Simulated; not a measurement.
# Tm2B2O7, LDA: a self-consistent calculation at fixed positions

Program: an electronic-structure code (development build), plane waves with its own PAW datasets. The cell is a known structure type with other elements put in, at an estimated volume. It was generated, and needn't be a real material.

## Input

Lengths are in Å, energies in eV and positions fractional. Keys for the starting density, mixing and convergence are left out.

```yaml
crystal:
  lattice:
    - [3.273789, 4.27491, 0.0]
    - [3.273789, -4.27491, 0.0]
    - [0.919896, 0.0, -4.410978]
  atoms:
    - { symbol: Tm, position: [0.69345, 0.30655, 0.5] }
    - { symbol: Tm, position: [0.30655, 0.69345, 0.5] }
    - { symbol: B, position: [0.2186, 0.2186, 0.087] }
    - { symbol: B, position: [0.7814, 0.7814, 0.913] }
    - { symbol: O, position: [0.3804, 0.3804, 0.787] }
    - { symbol: O, position: [0.6196, 0.6196, 0.213] }
    - { symbol: O, position: [0.0, 0.0, 0.0] }
    - { symbol: O, position: [0.3862, 0.0852, 0.2787] }
    - { symbol: O, position: [0.9148, 0.6138, 0.7213] }
    - { symbol: O, position: [0.6138, 0.9148, 0.7213] }
    - { symbol: O, position: [0.0852, 0.3862, 0.2787] }
kpoints:
  mp_grid: { grid: [4, 4, 4], shift: [0.0, 0.0, 0.5] }
magnetization:
  spin_polarized: false
scf:
  occupations: { method: fermi_dirac, width: 0.0111 }
  lower_state_search: "off"
hamiltonian:
  pseudopotentials: { kind: paw }
  xc: lda
basis:
  ecutwfc: 420
```

## Result

- Free energy: -29558.0450 eV per cell, -2687.0950 eV per atom (its zero depends on the PAW datasets)
- Energy extrapolated to zero smearing: -29558.0387 eV per cell
- Valence electrons: 94
- k-points at the start of the run: 20
- Spin: not polarised

Electrons near each atom are the smooth valence density's integral over a sphere (radii in Å: Tm 1.40, B 1.15, O 0.95). The spheres may overlap, only waves up to 11 Å⁻¹ are summed, and the values aren't ionic charges.

| Atom | Electrons |
|---|---|
| Tm 1 | 21.26 |
| Tm 2 | 21.26 |
| B 3 | 4.01 |
| B 4 | 4.01 |
| O 5 | 5.73 |
| O 6 | 5.73 |
| O 7 | 5.70 |
| O 8 | 5.72 |
| O 9 | 5.72 |
| O 10 | 5.72 |
| O 11 | 5.72 |

Long-wave Fourier components of the smooth valence density, as its integral over the cell times exp(-iG·r), in electrons:

| h k l | d, Å | Re | Im |
|---|---|---|---|
| 0 1 0 | 5.128 | -14.2 | 0.00 |
| 1 0 0 | 5.128 | -14.2 | 0.00 |
| 0 0 1 | 4.411 | -30.3 | 0.00 |
| 1 -1 0 | 4.275 | -15.3 | 0.00 |
| 0 1 1 | 3.652 | 9.34 | 0.00 |
| 1 0 1 | 3.652 | 9.34 | 0.00 |
| 1 1 0 | 3.205 | 17.1 | 0.00 |
| 0 1 -1 | 3.103 | 19.9 | 0.00 |
| 1 0 -1 | 3.103 | 19.9 | 0.00 |
| 1 -1 1 | 3.070 | 33.6 | 0.00 |
| 1 -1 -1 | 3.070 | 33.6 | 0.00 |
| 1 1 1 | 2.888 | -36.6 | 0.00 |
| 1 -2 0 | 2.604 | 22.2 | 0.00 |
| 2 -1 0 | 2.604 | 22.2 | 0.00 |

This state isn't known to be the ground state.
